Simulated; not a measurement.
# YNb6Sn6, LDA: a self-consistent calculation at fixed positions

Program: an electronic-structure code (development build), plane waves with its own PAW datasets. The cell is a slab in vacuum. It was generated, and needn't be a real material.

## Input

Lengths are in Å, energies in eV and positions fractional. Keys for the starting density, mixing and convergence are left out.

```yaml
crystal:
  lattice:
    - [9.582211, 0.0, 0.0]
    - [-0.008453, 5.798053, 0.0]
    - [0.0, 0.0, 20.73445506]
  atoms:
    - { symbol: "Y", position: [0.489215, 0.400733, 0.571365] }
    - { symbol: Nb, position: [0.274638, 0.625655, 0.46289766], spin: 1.0 }
    - { symbol: Nb, position: [0.24688, 0.913562, 0.57921897], spin: 1.0 }
    - { symbol: Nb, position: [0.249023, 0.191467, 0.45975072], spin: 1.0 }
    - { symbol: Nb, position: [0.781118, 0.17321, 0.46297457], spin: 1.0 }
    - { symbol: Nb, position: [0.774897, 0.920768, 0.59005433], spin: 1.0 }
    - { symbol: Nb, position: [0.763892, 0.681533, 0.46904689], spin: 1.0 }
    - { symbol: Sn, position: [0.158906, 0.41594, 0.58109091] }
    - { symbol: Sn, position: [0.82264, 0.416499, 0.58791987] }
    - { symbol: Sn, position: [0.034796, 0.899838, 0.50568899] }
    - { symbol: Sn, position: [0.019768, 0.466113, 0.40994567] }
    - { symbol: Sn, position: [0.520194, 0.945137, 0.50045273] }
    - { symbol: Sn, position: [0.500798, 0.399647, 0.41024498] }
kpoints:
  mp_grid: { grid: [2, 3, 1], shift: [0.0, 0.5, 0.0] }
magnetization:
  spin_polarized: true
scf:
  occupations: { method: fermi_dirac }
hamiltonian:
  pseudopotentials: { kind: paw }
  xc: lda
efield:
  axis: 3
  dipole_correction: true
basis:
  ecutwfc: 420
```

## Result

- Free energy: -65668.2902 eV per cell, -5051.4069 eV per atom (its zero depends on the PAW datasets)
- Energy extrapolated to zero smearing: -65668.0453 eV per cell
- Valence electrons: 173
- k-points at the start of the run: 4
- Spin: collinear, with every site's spin moment under 0.01 μB

Electrons near each atom are the smooth valence density's integral over a sphere (radii in Å: Y 1.40, Nb 1.40, Sn 1.40). The spheres may overlap, only waves up to 11 Å⁻¹ are summed, and the values aren't ionic charges.

| Atom | Electrons |
|---|---|
| Y 1 | 8.80 |
| Nb 2 | 11.46 |
| Nb 3 | 11.27 |
| Nb 4 | 11.41 |
| Nb 5 | 11.19 |
| Nb 6 | 11.13 |
| Nb 7 | 11.25 |
| Sn 8 | 12.29 |
| Sn 9 | 12.33 |
| Sn 10 | 12.51 |
| Sn 11 | 12.30 |
| Sn 12 | 12.39 |
| Sn 13 | 12.30 |

Long-wave Fourier components of the smooth valence density, as its integral over the cell times exp(-iG·r), in electrons:

| h k l | d, Å | Re | Im |
|---|---|---|---|
| 0 0 1 | 20.735 | -156 | 5.75 |
| 0 0 2 | 10.367 | 113 | -7.90 |
| 1 0 0 | 9.582 | 6.40 | -2.95 |
| 1 0 1 | 8.698 | -7.76 | 6.66 |
| 1 0 -1 | 8.698 | -2.64 | -0.30 |
| 1 0 2 | 7.037 | 5.75 | -9.12 |
| 1 0 -2 | 7.037 | -1.50 | 1.98 |
| 0 0 3 | 6.912 | -58.0 | 4.72 |
| 0 1 0 | 5.798 | -12.8 | -7.09 |
| 1 0 3 | 5.606 | -1.03 | 8.90 |
| 1 0 -3 | 5.606 | 4.11 | -2.02 |
| 0 1 1 | 5.584 | 4.95 | 12.6 |
| 0 1 -1 | 5.584 | 11.7 | -3.31 |
| 0 0 4 | 5.184 | 9.35 | 3.11 |

This state isn't known to be the ground state.
